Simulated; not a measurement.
# PrO3Ba, PBE: a self-consistent calculation at fixed positions

Program: an electronic-structure code (development build), plane waves with its own PAW datasets. The cell is a known structure type with other elements put in, at an estimated volume. It was generated, and needn't be a real material.

## Input

Lengths are in Å, energies in eV and positions fractional. Keys for the starting density, mixing and convergence are left out.

```yaml
crystal:
  lattice:
    - [4.58803287, 0.0, 0.0]
    - [0.0, 4.58803287, 0.0]
    - [0.0, 0.0, 4.58803287]
  atoms:
    - { symbol: Pr, position: [0.0, 0.0, 0.0], spin: 2.0 }
    - { symbol: O, position: [0.5, 0.0, 0.0] }
    - { symbol: O, position: [0.0, 0.5, 0.0] }
    - { symbol: O, position: [0.0, 0.0, 0.5] }
    - { symbol: Ba, position: [0.5, 0.5, 0.5] }
kpoints:
  mp_grid: { grid: [4, 4, 4], shift: [0.0, 0.0, 0.0] }
magnetization:
  spin_polarized: true
scf:
  occupations: { method: fermi_dirac, width: 0.0112 }
hamiltonian:
  pseudopotentials: { kind: paw }
  xc: pbe
basis:
  ecutwfc: 420
```

## Result

- Free energy: -14593.9452 eV per cell, -2918.7890 eV per atom (its zero depends on the PAW datasets)
- Energy extrapolated to zero smearing: -14593.9452 eV per cell
- Valence electrons: 41
- k-points at the start of the run: 10
- Spin: collinear
- Total spin moment of the cell: about 1.0 μB

Electrons near each atom are the smooth valence density's integral over a sphere (radii in Å: Pr 1.40, O 0.95, Ba 1.40). The spheres may overlap, only waves up to 11 Å⁻¹ are summed, and the values aren't ionic charges. The spin moments are the program's own, from other spheres that don't overlap.

| Atom | Electrons | Spin moment, μB |
|---|---|---|
| Pr 1 | 10.57 | 1.09 |
| O 2 | 5.58 | -0.06 |
| O 3 | 5.58 | -0.06 |
| O 4 | 5.58 | -0.06 |
| Ba 5 | 7.27 | 0.00 |

Long-wave Fourier components of the smooth valence density, as the integral over the cell of the density times exp(-iG·r), in electrons:

| h k l | d, Å | Re | Im |
|---|---|---|---|
| 0 0 1 | 4.588 | 8.20 | 0.00 |
| 0 1 0 | 4.588 | 8.20 | 0.00 |
| 1 0 0 | 4.588 | 8.20 | 0.00 |
| 0 1 1 | 3.244 | 5.30 | 0.00 |
| 0 1 -1 | 3.244 | 5.30 | 0.00 |
| 1 0 1 | 3.244 | 5.30 | 0.00 |
| 1 0 -1 | 3.244 | 5.30 | 0.00 |
| 1 1 0 | 3.244 | 5.30 | 0.00 |
| 1 -1 0 | 3.244 | 5.30 | 0.00 |
| 1 1 1 | 2.649 | -10.5 | 0.00 |
| 1 1 -1 | 2.649 | -10.5 | 0.00 |
| 1 -1 1 | 2.649 | -10.5 | 0.00 |
| 1 -1 -1 | 2.649 | -10.5 | 0.00 |
| 0 0 2 | 2.294 | 15.9 | 0.00 |

This state isn't known to be the ground state. An open f shell has many self-consistent states, and a run often ends in a higher one.
